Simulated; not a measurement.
# Cu2Ga2Se4, PBE: a self-consistent calculation at fixed positions

Program: an electronic-structure code (development build), plane waves with its own PAW datasets. The cell is a slab in vacuum. It was generated, and needn't be a real material.

## Input

Lengths are in Å, energies in eV and positions fractional. Keys for the starting density, mixing and convergence are left out.

```yaml
crystal:
  lattice:
    - [5.661778, 0.0, 0.0]
    - [-2.743151, -6.254253, 0.0]
    - [0.0, 0.0, 21.32684847]
  atoms:
    - { symbol: Cu, position: [0.079408, 0.189233, 0.48486577] }
    - { symbol: Cu, position: [0.377393, 0.797068, 0.54621862] }
    - { symbol: Ga, position: [0.680804, 0.409195, 0.60144135] }
    - { symbol: Ga, position: [0.781019, 0.578763, 0.4264172] }
    - { symbol: Se, position: [0.479924, 0.491086, 0.51398634] }
    - { symbol: Se, position: [0.185579, 0.887622, 0.45818641] }
    - { symbol: Se, position: [0.893327, 0.279189, 0.39855865] }
    - { symbol: Se, position: [0.784303, 0.110509, 0.57439023] }
kpoints:
  mp_grid: { grid: [4, 3, 1], shift: [0.0, 0.0, 0.0] }
magnetization:
  spin_polarized: false
scf:
  occupations: { method: fermi_dirac }
  lower_state_search: "off"
hamiltonian:
  pseudopotentials: { kind: paw }
  xc: pbe
efield:
  axis: 3
  dipole_correction: true
basis:
  ecutwfc: 420
```

## Result

- Free energy: -42692.1901 eV per cell, -5336.5238 eV per atom (its zero depends on the PAW datasets)
- Energy extrapolated to zero smearing: -42692.0822 eV per cell
- Valence electrons: 128
- k-points at the start of the run: 7
- Spin: not polarised

Electrons near each atom are the smooth valence density's integral over a sphere (radii in Å: Cu 1.40, Ga 1.40, Se 1.40). The spheres may overlap, only waves up to 11 Å⁻¹ are summed, and the values aren't ionic charges.

| Atom | Electrons |
|---|---|
| Cu 1 | 18.54 |
| Cu 2 | 18.30 |
| Ga 3 | 11.84 |
| Ga 4 | 11.86 |
| Se 5 | 15.11 |
| Se 6 | 14.95 |
| Se 7 | 14.89 |
| Se 8 | 14.97 |

Long-wave Fourier components of the smooth valence density, as its integral over the cell times exp(-iG·r), in electrons:

| h k l | d, Å | Re | Im |
|---|---|---|---|
| 0 0 1 | 21.327 | -117 | 0.48 |
| 0 0 2 | 10.663 | 87.0 | -1.21 |
| 0 0 3 | 7.109 | -49.2 | 2.19 |
| 0 1 0 | 6.254 | -3.06 | -15.3 |
| 0 1 1 | 6.002 | -0.71 | 13.7 |
| 0 1 -1 | 6.002 | 3.33 | 9.61 |
| 0 1 2 | 5.395 | 6.24 | -6.46 |
| 0 1 -2 | 5.395 | -0.37 | 1.01 |
| 0 0 4 | 5.332 | 14.9 | -3.10 |
| 1 0 0 | 5.185 | 5.83 | 8.62 |
| 1 -1 0 | 5.131 | -7.28 | 6.74 |
| 1 0 1 | 5.038 | -7.08 | -19.6 |
| 1 0 -1 | 5.038 | -1.60 | 13.1 |
| 1 -1 1 | 4.988 | 0.75 | -9.07 |

This state isn't known to be the ground state.
